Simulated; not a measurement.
# Pb2Ni2O6, r2SCAN +U: a self-consistent calculation at fixed positions

Program: an electronic-structure code (development build), plane waves with its own PAW datasets. The cell is a known structure type with other elements put in, at an estimated volume. It was generated, and needn't be a real material.

## Input

Lengths are in Å, energies in eV and positions fractional. Keys for the starting density, mixing and convergence are left out.

```yaml
crystal:
  lattice:
    - [3.77358293, 0.0, 0.0]
    - [0.0, 3.77358293, 0.0]
    - [0.0, 0.0, 8.08195855]
  atoms:
    - { symbol: Pb, position: [0.0, 0.0, 0.0] }
    - { symbol: Pb, position: [0.0, 0.0, 0.5] }
    - { symbol: Ni, position: [0.5, 0.5, 0.27] }
    - { symbol: Ni, position: [0.5, 0.5, 0.77] }
    - { symbol: O, position: [0.5, 0.5, 0.059] }
    - { symbol: O, position: [0.5, 0.5, 0.559] }
    - { symbol: O, position: [0.5, 0.0, 0.3105] }
    - { symbol: O, position: [0.5, 0.0, 0.8105] }
    - { symbol: O, position: [0.0, 0.5, 0.3105] }
    - { symbol: O, position: [0.0, 0.5, 0.8105] }
kpoints:
  mp_grid: { grid: [5, 5, 3], shift: [0.5, 0.5, 0.5] }
magnetization:
  spin_polarized: true
scf:
  occupations: { method: fermi_dirac }
hamiltonian:
  pseudopotentials: { kind: paw }
  xc: r2scan
  hubbard:
    projectors: all-electron-ortho-atomic
    sites: [{ species: Ni, l: d, u_eff: 1.57 }]
basis:
  ecutwfc: 500
```

## Result

- Free energy: -38935.2864 eV per cell, -3893.5286 eV per atom (its zero depends on the PAW datasets)
- Energy extrapolated to zero smearing: -38935.2102 eV per cell
- Valence electrons: 100
- k-points at the start of the run: 12
- Spin: collinear
- Total spin moment of the cell: about 1.4 μB

Electrons near each atom are the smooth valence density's integral over a sphere (radii in Å: Pb 1.40, Ni 1.38, O 0.95). The spheres may overlap, only waves up to 11 Å⁻¹ are summed, and the values aren't ionic charges. The spin moments are the program's own, from other spheres that don't overlap.

| Atom | Electrons | Spin moment, μB |
|---|---|---|
| Pb 1 | 11.80 | -0.01 |
| Pb 2 | 11.80 | -0.01 |
| Ni 3 | 18.79 | 0.87 |
| Ni 4 | 18.79 | 0.87 |
| O 5 | 5.66 | -0.08 |
| O 6 | 5.66 | -0.08 |
| O 7 | 5.67 | -0.06 |
| O 8 | 5.67 | -0.06 |
| O 9 | 5.67 | -0.06 |
| O 10 | 5.67 | -0.06 |

Long-wave Fourier components of the smooth valence density, as the integral over the cell of the density times exp(-iG·r), in electrons:

| h k l | d, Å | Re | Im |
|---|---|---|---|
| 0 0 2 | 4.041 | -17.4 | 14.6 |
| 0 1 0 | 3.774 | -21.2 | 0.00 |
| 1 0 0 | 3.774 | -21.2 | 0.00 |
| 0 1 2 | 2.758 | 32.3 | -0.67 |
| 0 1 -2 | 2.758 | 32.3 | 0.67 |
| 1 0 2 | 2.758 | 32.3 | -0.67 |
| 1 0 -2 | 2.758 | 32.3 | 0.67 |
| 1 1 0 | 2.668 | 30.0 | 0.00 |
| 1 -1 0 | 2.668 | 30.0 | 0.00 |
| 1 1 2 | 2.227 | 3.47 | -8.69 |
| 1 1 -2 | 2.227 | 3.47 | 8.69 |
| 1 -1 2 | 2.227 | 3.47 | -8.69 |
| 1 -1 -2 | 2.227 | 3.47 | 8.69 |
| 0 0 4 | 2.021 | 28.4 | -28.5 |

This state isn't known to be the ground state.
